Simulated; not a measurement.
# LuBi2O4BrCl, a composed functional: a self-consistent calculation at fixed positions

Program: an electronic-structure code (development build), plane waves with its own PAW datasets. The cell is a crystal's, with a point defect. It was generated, and needn't be a real material.

## Input

Lengths are in Å, energies in eV and positions fractional. Keys for the starting density, mixing and convergence are left out.

```yaml
crystal:
  lattice:
    - [4.119182, 0.061678, 0.033052]
    - [0.061678, 4.004952, -0.011344]
    - [0.078483, -0.026936, 9.348459]
  atoms:
    - { symbol: Lu, position: [0.026822, 0.952434, 0.017421] }
    - { symbol: Bi, position: [0.430426, 0.573578, 0.711969] }
    - { symbol: Bi, position: [0.518225, 0.50637, 0.270203] }
    - { symbol: O, position: [0.524796, 0.991354, 0.871274] }
    - { symbol: O, position: [0.025542, 0.522422, 0.84772] }
    - { symbol: O, position: [0.447643, 0.057042, 0.153575] }
    - { symbol: O, position: [0.947135, 0.518748, 0.12039] }
    - { symbol: Br, position: [0.973624, 0.959409, 0.488689] }
    - { symbol: Cl, position: [0.965685, 0.497279, 0.430432] }
kpoints:
  mp_grid: { grid: [3, 3, 1], shift: [0, 0, 0] }
magnetization:
  spin_polarized: false
scf:
  occupations: { method: fermi_dirac }
hamiltonian:
  pseudopotentials: { kind: paw }
  xc:
    exchange: pbe
    correlation: pbe
    exx: [{ coeff: 0.354, omega: 0.598 }, { coeff: 0.121 }]
basis:
  ecutwfc: 420
```

## Result

The hybrid ran on the mesh above. Its free energy and density were then corrected to a 5×5×2 mesh, by adding the change that a PBE run showed between the two meshes.

- Free energy: -45660.8255 eV per cell, -5073.4251 eV per atom (its zero depends on the PAW datasets)
- Valence electrons: 93
- k-points at the start of the run: 5
- Spin: not polarised

Electrons near each atom are the smooth valence density's integral over a sphere (radii in Å: Lu 1.40, Bi 1.40, O 0.95, Br 1.40, Cl 1.28). The spheres may overlap, only waves up to 11 Å⁻¹ are summed, and the values aren't ionic charges.

| Atom | Electrons |
|---|---|
| Lu 1 | 22.94 |
| Bi 2 | 12.67 |
| Bi 3 | 12.85 |
| O 4 | 5.58 |
| O 5 | 5.63 |
| O 6 | 5.70 |
| O 7 | 5.74 |
| Br 8 | 6.80 |
| Cl 9 | 6.97 |

Long-wave Fourier components of the smooth valence density, as its integral over the cell times exp(-iG·r), in electrons:

| h k l | d, Å | Re | Im |
|---|---|---|---|
| 0 0 1 | 9.347 | 21.6 | -5.81 |
| 0 0 2 | 4.674 | 4.23 | -2.05 |
| 1 0 0 | 4.117 | 9.02 | -4.76 |
| 0 1 0 | 4.003 | -0.98 | 11.4 |
| 1 0 1 | 3.791 | 19.6 | -5.56 |
| 1 0 -1 | 3.745 | 9.85 | -1.47 |
| 0 1 -1 | 3.688 | 26.1 | 3.73 |
| 0 1 1 | 3.672 | 16.4 | 3.51 |
| 0 0 3 | 3.116 | 5.65 | -8.82 |
| 1 0 2 | 3.115 | 33.8 | 1.30 |
| 1 0 -2 | 3.064 | 39.2 | 0.94 |
| 0 1 -2 | 3.050 | 29.4 | 6.35 |
| 0 1 2 | 3.031 | 30.9 | -1.19 |
| 1 1 0 | 2.915 | 13.5 | 2.05 |

This state isn't known to be the ground state.
